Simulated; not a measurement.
# H3Eu2, HSE06: a self-consistent calculation at fixed positions

Program: an electronic-structure code (development build), plane waves with its own PAW datasets. The cell is a known structure type with other elements put in, then strained and with its atoms displaced. It was generated, and needn't be a real material.

## Input

Lengths are in Å, energies in eV and positions fractional. Keys for the starting density, mixing and convergence are left out.

```yaml
crystal:
  lattice:
    - [4.222344, -0.00558, 0.054584]
    - [-0.00558, 4.184937, 0.004199]
    - [0.054584, 0.004199, 4.20573]
  atoms:
    - { symbol: H, position: [0.501068, 0.996416, 0.997238], spin: 0.0 }
    - { symbol: H, position: [0.01201, 0.498513, 0.992727], spin: 0.0 }
    - { symbol: H, position: [0.005996, 0.994008, 0.5081], spin: 0.0 }
    - { symbol: Eu, position: [0.994658, 0.002334, 0.992386], spin: 7.0 }
    - { symbol: Eu, position: [0.491078, 0.499397, 0.499371], spin: 7.0 }
kpoints:
  mp_grid: { grid: [3, 3, 3], shift: [0, 0, 0] }
magnetization:
  spin_polarized: true
scf:
  occupations: { method: fermi_dirac }
hamiltonian:
  pseudopotentials: { kind: paw }
  xc: hse06
basis:
  ecutwfc: 420
```

## Result

The hybrid ran on the mesh above. Its free energy and density were then corrected to a 4×4×4 mesh, by adding the change that a PBE run showed between the two meshes.

- Free energy: -17586.1977 eV per cell, -3517.2395 eV per atom (its zero depends on the PAW datasets)
- Valence electrons: 37
- k-points at the start of the run: 14
- Spin: collinear
- Total spin moment of the cell: about 15.2 μB

Electrons near each atom are the smooth valence density's integral over a sphere (radii in Å: H 0.66, Eu 1.40). The spheres may overlap, only waves up to 11 Å⁻¹ are summed, and the values aren't ionic charges. The spin moments are the program's own, from other spheres that don't overlap.

| Atom | Electrons | Spin moment, μB |
|---|---|---|
| H 1 | 0.68 | 0.00 |
| H 2 | 0.69 | 0.00 |
| H 3 | 0.68 | -0.01 |
| Eu 4 | 15.12 | 6.37 |
| Eu 5 | 14.81 | 7.03 |

Long-wave Fourier components of the smooth valence density, as its integral over the cell times exp(-iG·r), in electrons:

| h k l | d, Å | Re | Im |
|---|---|---|---|
| 1 0 0 | 4.221 | 1.03 | -0.38 |
| 0 0 1 | 4.205 | 1.01 | 0.65 |
| 0 1 0 | 4.185 | 1.03 | -0.18 |
| 1 0 1 | 3.018 | 18.9 | 1.43 |
| 1 -1 0 | 2.976 | 18.6 | 1.01 |
| 0 1 1 | 2.969 | 18.6 | 0.39 |
| 1 1 0 | 2.968 | 18.6 | 0.81 |
| 0 1 -1 | 2.963 | 18.6 | -0.64 |
| 1 0 -1 | 2.941 | 18.5 | 0.28 |
| 1 -1 1 | 2.449 | -2.03 | 0.43 |
| 1 1 1 | 2.447 | -2.01 | 0.04 |
| 1 -1 -1 | 2.410 | -1.96 | -0.23 |
| 1 1 -1 | 2.403 | -1.96 | -0.61 |
| 2 0 0 | 2.111 | 14.8 | 1.06 |

This state isn't known to be the ground state.
